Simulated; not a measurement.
# NaCrSe2, a composed functional: a self-consistent calculation at fixed positions

Program: an electronic-structure code (development build), plane waves with its own PAW datasets. The cell is a known structure type with other elements put in, then strained and with its atoms displaced. It was generated, and needn't be a real material.

## Input

Lengths are in Å, energies in eV and positions fractional. Keys for the starting density, mixing and convergence are left out.

```yaml
crystal:
  lattice:
    - [1.872917, 3.191564, 0.014669]
    - [-1.797068, 3.147772, -0.005497]
    - [0.01158, -2.103428, 6.88395]
  atoms:
    - { symbol: Na, position: [0.531461, 0.685676, 0.520277] }
    - { symbol: Cr, position: [0.948056, 0.069548, 0.034011], spin: 3.0 }
    - { symbol: Se, position: [0.328196, 0.350245, 0.838273] }
    - { symbol: Se, position: [0.650797, 0.827544, 0.140442] }
kpoints:
  mp_grid: { grid: [3, 4, 2], shift: [0, 0, 0] }
magnetization:
  spin_polarized: true
scf:
  occupations: { method: fermi_dirac }
hamiltonian:
  pseudopotentials: { kind: paw }
  xc:
    exchange: pbe
    correlation: pbe
    exx: { coeff: 0.199, omega: 0.243 }
basis:
  ecutwfc: 420
```

## Result

The hybrid ran on the mesh above. Its free energy and density were then corrected to a 6×6×3 mesh, by adding the change that a PBE run showed between the two meshes.

- Free energy: -15804.7998 eV per cell, -3951.1999 eV per atom (its zero depends on the PAW datasets)
- Valence electrons: 55
- k-points at the start of the run: 14
- Spin: collinear
- Total spin moment of the cell: about 3.0 μB

Electrons near each atom are the smooth valence density's integral over a sphere (radii in Å: Na 1.40, Cr 1.40, Se 1.40). The spheres may overlap, only waves up to 11 Å⁻¹ are summed, and the values aren't ionic charges. The spin moments are the program's own, from other spheres that don't overlap.

| Atom | Electrons | Spin moment, μB |
|---|---|---|
| Na 1 | 8.22 | 0.01 |
| Cr 2 | 14.16 | 2.45 |
| Se 3 | 15.31 | -0.05 |
| Se 4 | 15.67 | -0.04 |

Long-wave Fourier components of the smooth valence density, as the integral over the cell of the density times exp(-iG·r), in electrons:

| h k l | d, Å | Re | Im |
|---|---|---|---|
| 0 0 1 | 6.887 | 21.5 | -0.48 |
| 0 0 2 | 3.443 | 8.26 | -6.98 |
| 1 0 0 | 3.176 | -9.38 | 3.70 |
| 1 1 -1 | 3.131 | 7.52 | 7.28 |
| 0 1 0 | 3.104 | 4.77 | 2.96 |
| 1 0 -1 | 3.055 | -7.29 | 4.48 |
| 1 1 0 | 3.032 | -4.93 | 0.87 |
| 0 1 -1 | 3.014 | -2.62 | 3.14 |
| 1 0 1 | 2.739 | 22.7 | 0.01 |
| 1 1 -2 | 2.698 | 24.5 | -12.6 |
| 0 1 1 | 2.675 | 22.4 | -18.7 |
| 1 0 -2 | 2.521 | -12.2 | 6.17 |
| 1 1 1 | 2.518 | -9.19 | 11.1 |
| 0 1 -2 | 2.511 | -9.11 | 16.1 |

This state isn't known to be the ground state. The atoms' spin moments are those before the correction to the finer mesh.
